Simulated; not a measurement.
# Ba2B12, a composed functional: a self-consistent calculation at fixed positions

Program: an electronic-structure code (development build), plane waves with its own PAW datasets. The cell is a slab in vacuum. It was generated, and needn't be a real material.

## Input

Lengths are in Å, energies in eV and positions fractional. Keys for the starting density, mixing and convergence are left out.

```yaml
crystal:
  lattice:
    - [4.404544, 0.0, 0.0]
    - [0.125853, 4.335883, 0.0]
    - [0.0, 0.0, 24.40633714]
  atoms:
    - { symbol: Ba, position: [0.005125, 0.989011, 0.44342142] }
    - { symbol: Ba, position: [0.005947, 0.038416, 0.61550277] }
    - { symbol: B, position: [0.502368, 0.529238, 0.47760478] }
    - { symbol: B, position: [0.51511, 0.529787, 0.6517298] }
    - { symbol: B, position: [0.204041, 0.504797, 0.35078477] }
    - { symbol: B, position: [0.225338, 0.508753, 0.53246534] }
    - { symbol: B, position: [0.478342, 0.536282, 0.40584183] }
    - { symbol: B, position: [0.526606, 0.537102, 0.58102128] }
    - { symbol: B, position: [0.769161, 0.501634, 0.34969645] }
    - { symbol: B, position: [0.804832, 0.525557, 0.52697632] }
    - { symbol: B, position: [0.493367, 0.227738, 0.3482702] }
    - { symbol: B, position: [0.50644, 0.214151, 0.5264995] }
    - { symbol: B, position: [0.495941, 0.815347, 0.35230842] }
    - { symbol: B, position: [0.502881, 0.833654, 0.52664263] }
kpoints:
  mp_grid: { grid: [4, 4, 1], shift: [0.5, 0.0, 0.0] }
magnetization:
  spin_polarized: false
scf:
  occupations: { method: fermi_dirac, width: 0.0497 }
  lower_state_search: "off"
hamiltonian:
  pseudopotentials: { kind: paw }
  xc: { exchange: rpbe, correlation: pbe }
efield:
  axis: 3
  dipole_correction: true
basis:
  ecutwfc: 420
```

## Result

- Free energy: -13799.3479 eV per cell, -985.6677 eV per atom (its zero depends on the PAW datasets)
- Energy extrapolated to zero smearing: -13799.3204 eV per cell
- Valence electrons: 56
- k-points at the start of the run: 8
- Spin: not polarised

Electrons near each atom are the smooth valence density's integral over a sphere (radii in Å: Ba 1.40, B 1.15). The spheres may overlap, only waves up to 11 Å⁻¹ are summed, and the values aren't ionic charges.

| Atom | Electrons |
|---|---|
| Ba 1 | 7.43 |
| Ba 2 | 7.39 |
| B 3 | 3.36 |
| B 4 | 2.42 |
| B 5 | 2.92 |
| B 6 | 3.24 |
| B 7 | 3.18 |
| B 8 | 3.33 |
| B 9 | 2.96 |
| B 10 | 3.18 |
| B 11 | 3.08 |
| B 12 | 3.31 |
| B 13 | 2.97 |
| B 14 | 3.33 |

Long-wave Fourier components of the smooth valence density, as its integral over the cell times exp(-iG·r), in electrons:

| h k l | d, Å | Re | Im |
|---|---|---|---|
| 0 0 1 | 24.406 | -44.8 | -2.62 |
| 0 0 2 | 12.203 | 19.6 | 2.14 |
| 0 0 3 | 8.135 | 2.12 | 1.28 |
| 0 0 4 | 6.102 | -9.11 | -4.34 |
| 0 0 5 | 4.881 | 3.48 | 4.05 |
| 1 0 0 | 4.403 | -3.46 | -0.14 |
| 0 1 0 | 4.336 | -2.64 | 0.88 |
| 1 0 1 | 4.333 | 1.90 | 2.59 |
| 1 0 -1 | 4.333 | 2.64 | -2.34 |
| 0 1 1 | 4.269 | 2.19 | 1.16 |
| 0 1 -1 | 4.269 | 0.97 | -3.10 |
| 1 0 2 | 4.141 | 0.41 | -2.64 |
| 1 0 -2 | 4.141 | -0.72 | 2.51 |
| 0 1 2 | 4.086 | -0.83 | -1.02 |

This state isn't known to be the ground state.
